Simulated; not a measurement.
# Ir4Lu4Si4, r2SCAN: a self-consistent calculation at fixed positions

Program: an electronic-structure code (development build), plane waves with its own PAW datasets. The cell is strained, with displaced atoms. It was generated, and needn't be a real material.

## Input

Lengths are in Å, energies in eV and positions fractional. Keys for the starting density, mixing and convergence are left out.

```yaml
crystal:
  lattice:
    - [6.601891, -0.06475, 0.054819]
    - [-0.040264, 4.120481, 0.045009]
    - [0.061308, 0.080948, 7.533543]
  atoms:
    - { symbol: Ir, position: [0.339239, 0.276596, 0.431301] }
    - { symbol: Ir, position: [0.157454, 0.766465, 0.954091] }
    - { symbol: Ir, position: [0.826233, 0.249517, 0.042234] }
    - { symbol: Ir, position: [0.668728, 0.749544, 0.557579] }
    - { symbol: Lu, position: [0.035099, 0.242611, 0.692217] }
    - { symbol: Lu, position: [0.496627, 0.765921, 0.186115] }
    - { symbol: Lu, position: [0.512152, 0.233129, 0.817785] }
    - { symbol: Lu, position: [0.978105, 0.747422, 0.311198] }
    - { symbol: Si, position: [0.206759, 0.233067, 0.101278] }
    - { symbol: Si, position: [0.265237, 0.736446, 0.634252] }
    - { symbol: Si, position: [0.665918, 0.264636, 0.391381] }
    - { symbol: Si, position: [0.803461, 0.704044, 0.907506] }
kpoints:
  mp_grid: { grid: [3, 5, 3], shift: [0.0, 0.0, 0.0] }
magnetization:
  spin_polarized: false
scf:
  occupations: { method: cold, width: 0.0157 }
  lower_state_search: "off"
hamiltonian:
  pseudopotentials: { kind: paw }
  xc: r2scan
basis:
  ecutwfc: 500
```

## Result

- Free energy: -109337.3617 eV per cell, -9111.4468 eV per atom (its zero depends on the PAW datasets)
- Energy extrapolated to zero smearing: -109337.3617 eV per cell
- Valence electrons: 184
- k-points at the start of the run: 23
- Spin: not polarised

Electrons near each atom are the smooth valence density's integral over a sphere (radii in Å: Ir 1.40, Lu 1.40, Si 1.40). The spheres may overlap, only waves up to 11 Å⁻¹ are summed, and the values aren't ionic charges.

| Atom | Electrons |
|---|---|
| Ir 1 | 16.29 |
| Ir 2 | 16.41 |
| Ir 3 | 16.41 |
| Ir 4 | 16.15 |
| Lu 5 | 23.13 |
| Lu 6 | 23.07 |
| Lu 7 | 23.03 |
| Lu 8 | 22.98 |
| Si 9 | 3.91 |
| Si 10 | 3.71 |
| Si 11 | 4.13 |
| Si 12 | 4.24 |

Long-wave Fourier components of the smooth valence density, as its integral over the cell times exp(-iG·r), in electrons:

| h k l | d, Å | Re | Im |
|---|---|---|---|
| 0 0 1 | 7.531 | 3.57 | -0.46 |
| 1 0 0 | 6.600 | -0.88 | 0.10 |
| 1 0 1 | 5.006 | -0.49 | 3.29 |
| 1 0 -1 | 4.923 | -6.50 | -0.87 |
| 0 1 0 | 4.119 | 3.18 | 0.10 |
| 0 0 2 | 3.766 | -15.8 | 2.79 |
| 0 1 1 | 3.648 | 54.7 | 0.69 |
| 0 1 -1 | 3.581 | -45.8 | -3.24 |
| 1 -1 0 | 3.526 | 3.11 | -2.54 |
| 1 1 0 | 3.464 | -6.30 | 2.28 |
| 2 0 0 | 3.300 | 44.3 | -6.21 |
| 1 0 2 | 3.295 | 12.5 | 2.43 |
| 1 0 -2 | 3.248 | -12.2 | 3.48 |
| 1 -1 -1 | 3.205 | -35.2 | -2.95 |

This state isn't known to be the ground state.
